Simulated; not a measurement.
# Cu4Nd4Mg2, PBE: a self-consistent calculation at fixed positions

Program: an electronic-structure code (development build), plane waves with its own PAW datasets. The cell is strained, with displaced atoms. It was generated, and needn't be a real material.

## Input

Lengths are in Å, energies in eV and positions fractional. Keys for the starting density, mixing and convergence are left out.

```yaml
crystal:
  lattice:
    - [7.589165, -0.228004, 0.040829]
    - [-0.228004, 7.734667, -0.034908]
    - [0.020147, -0.017225, 3.736143]
  atoms:
    - { symbol: Cu, position: [0.360835, 0.896162, 0.995244] }
    - { symbol: Cu, position: [0.111431, 0.350144, 0.042252] }
    - { symbol: Cu, position: [0.63226, 0.137677, 0.011077] }
    - { symbol: Cu, position: [0.903644, 0.61139, 0.016788] }
    - { symbol: Nd, position: [0.182579, 0.688892, 0.50722] }
    - { symbol: Nd, position: [0.340772, 0.179674, 0.487428] }
    - { symbol: Nd, position: [0.859863, 0.300952, 0.506968] }
    - { symbol: Nd, position: [0.691248, 0.822532, 0.494028] }
    - { symbol: Mg, position: [0.016082, 0.993494, 0.026437] }
    - { symbol: Mg, position: [0.466856, 0.4796, 0.016535] }
kpoints:
  mp_grid: { grid: [3, 3, 5], shift: [0.5, 0.0, 0.5] }
magnetization:
  spin_polarized: false
scf:
  occupations: { method: fermi_dirac }
  lower_state_search: "off"
hamiltonian:
  pseudopotentials: { kind: paw }
  xc: pbe
basis:
  ecutwfc: 420
```

## Result

- Free energy: -59666.8499 eV per cell, -5966.6850 eV per atom (its zero depends on the PAW datasets)
- Energy extrapolated to zero smearing: -59665.6843 eV per cell
- Valence electrons: 152
- k-points at the start of the run: 23
- Spin: not polarised

Electrons near each atom are the smooth valence density's integral over a sphere (radii in Å: Cu 1.40, Nd 1.40, Mg 1.40). The spheres may overlap, only waves up to 11 Å⁻¹ are summed, and the values aren't ionic charges.

| Atom | Electrons |
|---|---|
| Cu 1 | 18.59 |
| Cu 2 | 18.69 |
| Cu 3 | 18.56 |
| Cu 4 | 18.53 |
| Nd 5 | 11.60 |
| Nd 6 | 11.60 |
| Nd 7 | 11.66 |
| Nd 8 | 11.53 |
| Mg 9 | 9.04 |
| Mg 10 | 8.94 |

Long-wave Fourier components of the smooth valence density, as its integral over the cell times exp(-iG·r), in electrons:

| h k l | d, Å | Re | Im |
|---|---|---|---|
| 0 1 0 | 7.724 | 3.90 | -6.97 |
| 1 0 0 | 7.579 | 6.90 | -5.37 |
| 1 -1 0 | 5.578 | -28.2 | -2.17 |
| 1 1 0 | 5.256 | -23.8 | 0.68 |
| 0 2 0 | 3.862 | -8.67 | 1.06 |
| 2 0 0 | 3.789 | 2.08 | 4.60 |
| 0 0 1 | 3.736 | 45.2 | -8.84 |
| 1 -2 0 | 3.527 | -26.2 | -2.60 |
| 2 -1 0 | 3.485 | 8.84 | 1.29 |
| 0 1 -1 | 3.375 | 4.08 | -7.14 |
| 1 0 1 | 3.365 | 1.67 | -6.91 |
| 1 2 0 | 3.361 | 18.5 | -2.70 |
| 0 1 1 | 3.352 | -3.22 | -2.73 |
| 1 0 -1 | 3.337 | 3.67 | 0.46 |

This state isn't known to be the ground state.
